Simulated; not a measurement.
# Ta4B4, a composed functional: a self-consistent calculation at fixed positions

Program: an electronic-structure code (development build), plane waves with its own PAW datasets. The cell is a slab in vacuum. It was generated, and needn't be a real material.

## Input

Lengths are in Å, energies in eV and positions fractional. Keys for the starting density, mixing and convergence are left out.

```yaml
crystal:
  lattice:
    - [4.592395, 0.0, 0.0]
    - [1.254951, 4.468563, 0.0]
    - [0.0, 0.0, 17.258432]
  atoms:
    - { symbol: Ta, position: [0.433016, 0.662577, 0.081173] }
    - { symbol: Ta, position: [0.955293, 0.519459, 0.208269] }
    - { symbol: Ta, position: [0.048163, 0.251913, 0.051058] }
    - { symbol: Ta, position: [0.551369, 0.134533, 0.183258] }
    - { symbol: B, position: [0.574874, 0.066005, 0.036049] }
    - { symbol: B, position: [0.102877, 0.968439, 0.158062] }
    - { symbol: B, position: [0.918522, 0.77254, 0.084418] }
    - { symbol: B, position: [0.422081, 0.668538, 0.210055] }
kpoints:
  mp_grid: { grid: [4, 4, 1], shift: [0.0, 0.0, 0.0] }
magnetization:
  spin_polarized: false
scf:
  occupations: { method: fermi_dirac }
  lower_state_search: "off"
hamiltonian:
  pseudopotentials: { kind: paw }
  xc:
    exchange: { pbe: { weight: 1.0, kappa: 0.462, mu: 0.2364 } }
    correlation: pbe
basis:
  ecutwfc: 420
```

## Result

- Free energy: -40364.0207 eV per cell, -5045.5026 eV per atom (its zero depends on the PAW datasets)
- Energy extrapolated to zero smearing: -40363.9426 eV per cell
- Valence electrons: 64
- k-points at the start of the run: 10
- Spin: not polarised

Electrons near each atom are the smooth valence density's integral over a sphere (radii in Å: Ta 1.40, B 1.15). The spheres may overlap, only waves up to 11 Å⁻¹ are summed, and the values aren't ionic charges.

| Atom | Electrons |
|---|---|
| Ta 1 | 11.54 |
| Ta 2 | 11.20 |
| Ta 3 | 11.26 |
| Ta 4 | 11.25 |
| B 5 | 2.75 |
| B 6 | 3.17 |
| B 7 | 3.06 |
| B 8 | 2.94 |

Long-wave Fourier components of the smooth valence density, as the integral over the cell of the density times exp(-iG·r), in electrons:

| h k l | d, Å | Re | Im |
|---|---|---|---|
| 0 0 1 | 17.258 | 39.3 | -41.5 |
| 0 0 2 | 8.629 | -2.18 | -39.3 |
| 0 0 3 | 5.753 | -13.5 | -11.3 |
| 0 1 0 | 4.469 | -4.64 | -3.50 |
| 1 0 0 | 4.421 | -0.09 | -1.41 |
| 0 1 1 | 4.326 | -2.41 | 1.63 |
| 0 1 -1 | 4.326 | 0.08 | -6.88 |
| 0 0 4 | 4.315 | 1.58 | 0.02 |
| 1 0 1 | 4.283 | 0.84 | -2.32 |
| 1 0 -1 | 4.283 | -1.19 | -3.87 |
| 0 1 2 | 3.968 | 2.23 | 0.73 |
| 0 1 -2 | 3.968 | 3.68 | -2.77 |
| 1 0 2 | 3.935 | -0.71 | -2.94 |
| 1 0 -2 | 3.935 | 2.52 | -7.33 |

This state isn't known to be the ground state.
